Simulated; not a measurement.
# HSiGaCa, PBE: a self-consistent calculation at fixed positions

Program: an electronic-structure code (development build), plane waves with its own PAW datasets. The cell is strained, with displaced atoms. It was generated, and needn't be a real material.

## Input

Lengths are in Å, energies in eV and positions fractional. Keys for the starting density, mixing and convergence are left out.

```yaml
crystal:
  lattice:
    - [4.062127, -0.003833, 0.003098]
    - [-2.034384, 3.519866, 0.000202]
    - [0.003606, 0.002353, 4.730033]
  atoms:
    - { symbol: H, position: [0.671621, 0.325231, 0.92707] }
    - { symbol: Si, position: [0.353212, 0.684654, 0.429429] }
    - { symbol: Ga, position: [0.677411, 0.338345, 0.537375] }
    - { symbol: Ca, position: [0.008504, 0.009, 0.013455] }
kpoints:
  mp_grid: { grid: [5, 5, 4], shift: [0.0, 0.0, 0.0] }
magnetization:
  spin_polarized: false
scf:
  occupations: { method: fermi_dirac, width: 0.0175 }
  lower_state_search: "off"
hamiltonian:
  pseudopotentials: { kind: paw }
  xc: pbe
basis:
  ecutwfc: 420
```

## Result

- Free energy: -6252.9619 eV per cell, -1563.2405 eV per atom (its zero depends on the PAW datasets)
- Energy extrapolated to zero smearing: -6252.9618 eV per cell
- Valence electrons: 28
- k-points at the start of the run: 51
- Spin: not polarised

Electrons near each atom are the smooth valence density's integral over a sphere (radii in Å: H 0.66, Si 1.40, Ga 1.40, Ca 1.40). The spheres may overlap, only waves up to 11 Å⁻¹ are summed, and the values aren't ionic charges.

| Atom | Electrons |
|---|---|
| H 1 | 0.66 |
| Si 2 | 3.44 |
| Ga 3 | 12.29 |
| Ca 4 | 8.44 |

Long-wave Fourier components of the smooth valence density, as its integral over the cell times exp(-iG·r), in electrons:

| h k l | d, Å | Re | Im |
|---|---|---|---|
| 0 0 1 | 4.730 | -4.60 | 1.22 |
| 1 -1 0 | 3.521 | -0.22 | -7.51 |
| 0 1 0 | 3.518 | 0.05 | -7.89 |
| 1 0 0 | 3.515 | 0.55 | 7.87 |
| 1 -1 1 | 2.825 | 12.2 | 4.54 |
| 0 1 1 | 2.824 | 12.2 | 4.17 |
| 1 0 1 | 2.824 | 6.79 | -8.01 |
| 1 -1 -1 | 2.823 | 7.53 | 7.55 |
| 0 1 -1 | 2.821 | 7.46 | 7.16 |
| 1 0 -1 | 2.819 | 11.7 | -5.52 |
| 0 0 2 | 2.365 | 12.0 | -3.57 |
| 1 -2 0 | 2.033 | 11.1 | 0.12 |
| 2 -1 0 | 2.031 | 11.1 | -0.96 |
| 1 1 0 | 2.029 | 11.0 | -1.08 |

This state isn't known to be the ground state.
